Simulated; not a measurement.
# H8Na2Ga2, a composed functional: a self-consistent calculation at fixed positions

Program: an electronic-structure code (development build), plane waves with its own PAW datasets. The cell is strained, with displaced atoms. It was generated, and needn't be a real material.

## Input

Lengths are in Å, energies in eV and positions fractional. Keys for the starting density, mixing and convergence are left out.

```yaml
crystal:
  lattice:
    - [3.264163, 3.032424, -0.160802]
    - [3.583211, -3.37946, -0.018292]
    - [0.179647, 0.15549, -7.050688]
  atoms:
    - { symbol: H, position: [0.172429, 0.202257, 0.749827] }
    - { symbol: H, position: [0.826303, 0.796666, 0.249238] }
    - { symbol: H, position: [0.198586, 0.175611, 0.256525] }
    - { symbol: H, position: [0.799267, 0.829208, 0.753563] }
    - { symbol: H, position: [0.690463, 0.308721, 0.57088] }
    - { symbol: H, position: [0.301933, 0.688642, 0.067706] }
    - { symbol: H, position: [0.308235, 0.691083, 0.430786] }
    - { symbol: H, position: [0.690992, 0.307633, 0.93021] }
    - { symbol: Na, position: [0.352262, 0.650651, 0.74763] }
    - { symbol: Na, position: [0.650631, 0.35589, 0.25227] }
    - { symbol: Ga, position: [0.833901, 0.153189, 0.745189] }
    - { symbol: Ga, position: [0.161966, 0.838166, 0.247735] }
kpoints:
  mp_grid: { grid: [4, 4, 3], shift: [0.0, 0.5, 0.5] }
magnetization:
  spin_polarized: false
scf:
  occupations: { method: fermi_dirac }
  lower_state_search: "off"
hamiltonian:
  pseudopotentials: { kind: paw }
  xc: { exchange: rpbe, correlation: vwn5 }
basis:
  ecutwfc: 420
```

## Result

- Free energy: -10783.5405 eV per cell, -898.6284 eV per atom (its zero depends on the PAW datasets)
- Energy extrapolated to zero smearing: -10783.5405 eV per cell
- Valence electrons: 52
- k-points at the start of the run: 24
- Spin: not polarised

Electrons near each atom are the smooth valence density's integral over a sphere (radii in Å: H 0.66, Na 1.40, Ga 1.40). The spheres may overlap, only waves up to 11 Å⁻¹ are summed, and the values aren't ionic charges.

| Atom | Electrons |
|---|---|
| H 1 | 0.74 |
| H 2 | 0.75 |
| H 3 | 0.70 |
| H 4 | 0.72 |
| H 5 | 0.73 |
| H 6 | 0.75 |
| H 7 | 0.72 |
| H 8 | 0.73 |
| Na 9 | 8.21 |
| Na 10 | 8.21 |
| Ga 11 | 12.58 |
| Ga 12 | 12.56 |

Long-wave Fourier components of the smooth valence density, as the integral over the cell of the density times exp(-iG·r), in electrons:

| h k l | d, Å | Re | Im |
|---|---|---|---|
| 0 0 1 | 7.037 | -0.44 | 0.02 |
| 0 1 0 | 4.915 | 2.91 | 0.48 |
| 1 0 0 | 4.438 | 2.22 | 0.21 |
| 0 1 1 | 4.034 | 7.20 | 1.15 |
| 0 1 -1 | 4.025 | -7.17 | -0.33 |
| 1 0 1 | 3.877 | -7.29 | -0.69 |
| 1 0 -1 | 3.642 | 7.14 | 0.04 |
| 0 0 2 | 3.519 | -34.8 | -0.77 |
| 1 1 0 | 3.407 | 34.2 | 0.42 |
| 1 -1 0 | 3.191 | -11.3 | 0.09 |
| 1 1 1 | 3.135 | -1.20 | 0.07 |
| 1 1 -1 | 3.002 | 0.55 | 0.06 |
| 1 -1 1 | 2.960 | -28.5 | -0.29 |
| 0 1 2 | 2.865 | -3.63 | -0.80 |

This state isn't known to be the ground state.
